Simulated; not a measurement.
# Mn2, PBE with spin-orbit coupling: a self-consistent calculation at fixed positions

Program: an electronic-structure code (development build), plane waves with its own PAW datasets. The cell is a known structure type with other elements put in, at an estimated volume. It was generated, and needn't be a real material.

## Input

Lengths are in Å, energies in eV and positions fractional. Keys for the starting density, mixing and convergence are left out.

```yaml
crystal:
  lattice:
    - [2.56323669, -0.00640282, -0.09409403]
    - [-1.17036961, 2.39060879, 0.18613059]
    - [-0.03651248, -0.02719268, 4.297767]
  atoms:
    - { symbol: Mn, position: [0.312769919, 0.663780906, 0.258685302], spin: 3.75, spin_axis: [0.4765, -0.87391, -0.09606] }
    - { symbol: Mn, position: [0.698250851, 0.348338015, 0.754900892], spin: 3.75, spin_axis: [-0.19778, 0.28395, 0.93822] }
kpoints:
  mp_grid: { grid: [8, 7, 4], shift: [0.0, 0.0, 0.0] }
magnetization:
  noncollinear: true
  spin_orbit: true
scf:
  occupations: { method: fermi_dirac, width: 0.1047 }
hamiltonian:
  pseudopotentials: { kind: paw_fr }
  xc: pbe
basis:
  ecutwfc: 420
```

## Result

The moments were held by a constraint that the input above leaves out: spin_locking {"lock_directions": true}.

- Free energy: -7797.3577 eV per cell, -3898.6788 eV per atom (its zero depends on the PAW datasets)
- Energy extrapolated to zero smearing: -7797.2916 eV per cell
- Valence electrons: 30
- k-points at the start of the run: 224
- Spin: spinor wavefunctions
- Total spin moment of the cell: about (0.5, -1.1, 1.5) μB

Electrons near each atom are the smooth valence density's integral over a sphere (radii in Å: Mn 1.40). The spheres may overlap, only waves up to 11 Å⁻¹ are summed, and the values aren't ionic charges. The spin moments are the program's own, under a smooth weight round each atom that overlaps its neighbours', so an atom can show some of a neighbour's spin and they needn't add up to the total.

| Atom | Electrons | Spin moment (x, y, z), μB |
|---|---|---|
| Mn 1 | 14.63 | 0.81, -1.48, -0.15 |
| Mn 2 | 14.63 | -0.33, 0.47, 1.59 |

Long-wave Fourier components of the smooth valence density, as its integral over the cell times exp(-iG·r), in electrons:

| h k l | d, Å | Re | Im |
|---|---|---|---|
| 0 0 1 | 4.287 | -0.30 | 0.01 |
| 0 1 0 | 2.389 | -9.64 | 0.37 |
| 1 0 0 | 2.299 | -5.97 | 0.21 |
| 1 -1 0 | 2.216 | -9.68 | -0.03 |
| 0 0 2 | 2.144 | -15.9 | 1.36 |
| 0 1 1 | 2.136 | 13.3 | -1.08 |
| 0 1 -1 | 2.041 | -12.6 | -0.06 |
| 1 0 -1 | 2.041 | 14.3 | 0.12 |
| 1 -1 -1 | 2.024 | -12.0 | -0.55 |
| 1 0 1 | 2.012 | -13.9 | 1.07 |
| 1 -1 1 | 1.918 | 11.5 | -0.45 |
| 0 1 2 | 1.639 | 6.18 | -0.77 |
| 1 -1 -2 | 1.594 | 6.89 | 0.61 |
| 1 0 -2 | 1.581 | 3.73 | 0.19 |
